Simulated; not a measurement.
# Ag2Te4Ga, a composed functional: a self-consistent calculation at fixed positions

Program: an electronic-structure code (development build), plane waves with its own PAW datasets. The cell is a crystal's, with a point defect. It was generated, and needn't be a real material.

## Input

Lengths are in Å, energies in eV and positions fractional. Keys for the starting density, mixing and convergence are left out.

```yaml
crystal:
  lattice:
    - [0.036881, 6.273101, 0.070331]
    - [6.459384, 0.036881, -0.039084]
    - [3.285239, 3.088216, -6.250141]
  atoms:
    - { symbol: Ag, position: [0.04344, 0.004851, 0.01633] }
    - { symbol: Ag, position: [0.741262, 0.253611, 0.492435] }
    - { symbol: Te, position: [0.366707, 0.361858, 0.769709] }
    - { symbol: Te, position: [0.623531, 0.122838, 0.231962] }
    - { symbol: Te, position: [0.912639, 0.89197, 0.742209] }
    - { symbol: Te, position: [0.121711, 0.62416, 0.237882] }
    - { symbol: Ga, position: [0.487064, 0.493874, 0.004765] }
kpoints:
  mp_grid: { grid: [3, 3, 3], shift: [0.5, 0.0, 0.5] }
magnetization:
  spin_polarized: false
scf:
  occupations: { method: gaussian, width: 0.0464 }
  lower_state_search: "off"
hamiltonian:
  pseudopotentials: { kind: paw }
  xc: { exchange: r2scan, correlation: pbesol }
basis:
  ecutwfc: 500
```

## Result

- Free energy: -47036.6912 eV per cell, -6719.5273 eV per atom (its zero depends on the PAW datasets)
- Energy extrapolated to zero smearing: -47036.6868 eV per cell
- Valence electrons: 115
- k-points at the start of the run: 14
- Spin: not polarised

Electrons near each atom are the smooth valence density's integral over a sphere (radii in Å: Ag 1.40, Te 1.40, Ga 1.40). The spheres may overlap, only waves up to 11 Å⁻¹ are summed, and the values aren't ionic charges.

| Atom | Electrons |
|---|---|
| Ag 1 | 18.22 |
| Ag 2 | 18.00 |
| Te 3 | 14.12 |
| Te 4 | 14.05 |
| Te 5 | 13.94 |
| Te 6 | 14.12 |
| Ga 7 | 11.83 |

Long-wave Fourier components of the smooth valence density, as its integral over the cell times exp(-iG·r), in electrons:

| h k l | d, Å | Re | Im |
|---|---|---|---|
| 0 0 1 | 6.264 | 15.2 | -2.90 |
| 0 1 1 | 5.769 | 5.39 | 14.2 |
| 0 1 0 | 5.713 | 6.81 | -19.4 |
| 1 0 0 | 5.658 | 6.38 | 8.37 |
| 1 0 1 | 5.559 | 6.79 | -22.0 |
| 1 1 1 | 4.526 | 9.67 | -0.11 |
| 1 -1 0 | 4.473 | 9.97 | -6.57 |
| 1 -1 -1 | 3.683 | 35.5 | -44.3 |
| 1 1 0 | 3.682 | 39.5 | 40.3 |
| 1 1 2 | 3.656 | 37.2 | -47.2 |
| 1 -1 1 | 3.599 | 37.5 | 39.9 |
| 0 1 2 | 3.527 | 5.45 | -18.9 |
| 1 0 -1 | 3.512 | 0.24 | -20.2 |
| 0 1 -1 | 3.488 | 2.73 | 11.2 |

This state isn't known to be the ground state.
